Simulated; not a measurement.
# YO6BaSrNb, r2SCAN: a self-consistent calculation at fixed positions

Program: an electronic-structure code (development build), plane waves with its own PAW datasets. The cell is a crystal's, with a point defect. It was generated, and needn't be a real material.

## Input

Lengths are in Å, energies in eV and positions fractional. Keys for the starting density, mixing and convergence are left out.

```yaml
crystal:
  lattice:
    - [-0.076499, 4.223441, 4.240408]
    - [4.202568, -0.051715, 4.215624]
    - [4.144878, 4.140967, 0.005974]
  atoms:
    - { symbol: "Y", position: [0.009874, 0.994523, 0.997638] }
    - { symbol: O, position: [0.726077, 0.265146, 0.273707] }
    - { symbol: O, position: [0.270163, 0.735578, 0.264191] }
    - { symbol: O, position: [0.270646, 0.730882, 0.730175] }
    - { symbol: O, position: [0.72983, 0.258905, 0.74178] }
    - { symbol: O, position: [0.268459, 0.264575, 0.733827] }
    - { symbol: O, position: [0.730308, 0.746947, 0.264862] }
    - { symbol: Ba, position: [0.246041, 0.257875, 0.257916] }
    - { symbol: Sr, position: [0.757331, 0.74194, 0.746351] }
    - { symbol: Nb, position: [0.499505, 0.499188, 0.507205] }
kpoints:
  mp_grid: { grid: [4, 4, 4], shift: [0.0, 0.0, 0.0] }
magnetization:
  spin_polarized: false
scf:
  occupations: { method: tetrahedron }
  lower_state_search: "off"
hamiltonian:
  pseudopotentials: { kind: paw }
  xc: r2scan
total_charge: 1
basis:
  ecutwfc: 500
```

## Result

- Free energy: -21380.6431 eV per cell, -2138.0643 eV per atom (its zero depends on the PAW datasets)
- Valence electrons: 79
- k-points at the start of the run: 36
- Spin: not polarised

Electrons near each atom are the smooth valence density's integral over a sphere (radii in Å: Y 1.40, O 0.95, Ba 1.40, Sr 1.40, Nb 1.40). The spheres may overlap, only waves up to 11 Å⁻¹ are summed, and the values aren't ionic charges.

| Atom | Electrons |
|---|---|
| Y 1 | 9.05 |
| O 2 | 5.68 |
| O 3 | 5.70 |
| O 4 | 5.74 |
| O 5 | 5.70 |
| O 6 | 5.71 |
| O 7 | 5.68 |
| Ba 8 | 7.30 |
| Sr 9 | 7.88 |
| Nb 10 | 12.11 |

Long-wave Fourier components of the smooth valence density, as its integral over the cell times exp(-iG·r), in electrons:

| h k l | d, Å | Re | Im |
|---|---|---|---|
| 1 0 0 | 4.938 | -5.54 | 0.09 |
| 0 1 0 | 4.899 | -4.99 | 0.86 |
| 1 1 1 | 4.819 | -4.40 | -0.41 |
| 0 0 1 | 4.810 | -5.50 | 1.23 |
| 1 1 0 | 4.225 | 14.9 | 0.76 |
| 0 1 1 | 4.210 | 15.1 | -0.29 |
| 1 0 1 | 4.206 | 14.9 | -0.16 |
| 1 -1 0 | 3.024 | 11.3 | -0.17 |
| 2 1 1 | 2.992 | 11.2 | -0.45 |
| 1 0 -1 | 2.989 | 11.2 | -0.17 |
| 1 2 1 | 2.976 | 10.9 | 0.37 |
| 0 1 -1 | 2.970 | 10.8 | 0.83 |
| 1 1 2 | 2.929 | 10.7 | -0.73 |
| 1 -1 -1 | 2.567 | -1.19 | -2.06 |

This state isn't known to be the ground state.
